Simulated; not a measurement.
# Sb2Te2I2, PBE: a self-consistent calculation at fixed positions

Program: an electronic-structure code (development build), plane waves with its own PAW datasets. The cell matches entry 1008205 of the Crystallography Open Database, at 0.988 times its volume per atom.

## Input

Lengths are in Å, energies in eV and positions fractional. Keys for the starting density, mixing and convergence are left out.

```yaml
crystal:
  lattice:
    - [7.539921, 0.0, 0.0]
    - [0.407494, 5.941398, 3.915819]
    - [-1.173479, -1.011684, 3.915819]
  atoms:
    - { symbol: Sb, position: [0.75337, 0.51507, 0.61913] }
    - { symbol: Sb, position: [0.24663, 0.48493, 0.38087] }
    - { symbol: Te, position: [0.09445, 0.25352, 0.92048] }
    - { symbol: Te, position: [0.90555, 0.74648, 0.07952] }
    - { symbol: I, position: [0.63647, 0.20036, 0.21804] }
    - { symbol: I, position: [0.36353, 0.79964, 0.78196] }
kpoints:
  mp_grid: { grid: [3, 3, 5], shift: [0.0, 0.0, 0.0] }
magnetization:
  spin_polarized: false
scf:
  occupations: { method: fermi_dirac }
  lower_state_search: "off"
hamiltonian:
  pseudopotentials: { kind: paw }
  xc: pbe
basis:
  ecutwfc: 420
```

## Result

- Free energy: -41955.9573 eV per cell, -6992.6596 eV per atom (its zero depends on the PAW datasets)
- Energy extrapolated to zero smearing: -41955.9567 eV per cell
- Valence electrons: 96
- k-points at the start of the run: 23
- Spin: not polarised

Electrons near each atom are the smooth valence density's integral over a sphere (radii in Å: Sb 1.40, Te 1.40, I 1.40). The spheres may overlap, only waves up to 11 Å⁻¹ are summed, and the values aren't ionic charges.

| Atom | Electrons |
|---|---|
| Sb 1 | 12.93 |
| Sb 2 | 12.93 |
| Te 3 | 14.08 |
| Te 4 | 14.08 |
| I 5 | 15.05 |
| I 6 | 15.05 |

Long-wave Fourier components of the smooth valence density, as the integral over the cell of the density times exp(-iG·r), in electrons:

| h k l | d, Å | Re | Im |
|---|---|---|---|
| 1 0 0 | 7.157 | 4.21 | 0.00 |
| 0 1 0 | 6.732 | -17.4 | 0.00 |
| 1 1 0 | 5.324 | -3.28 | 0.00 |
| 1 -1 0 | 4.570 | -9.45 | 0.00 |
| 1 0 -1 | 3.916 | 3.13 | 0.00 |
| 0 1 1 | 3.916 | 3.13 | 0.00 |
| 0 0 1 | 3.826 | 9.22 | 0.00 |
| 1 -1 -1 | 3.823 | 9.21 | 0.00 |
| 2 0 0 | 3.579 | -15.2 | 0.00 |
| 2 1 0 | 3.380 | -22.2 | 0.00 |
| 0 2 0 | 3.366 | -19.6 | 0.00 |
| 1 2 0 | 3.241 | 8.97 | 0.00 |
| 1 1 1 | 3.146 | 31.4 | 0.00 |
| 2 0 -1 | 3.144 | 31.4 | 0.00 |

This state isn't known to be the ground state.
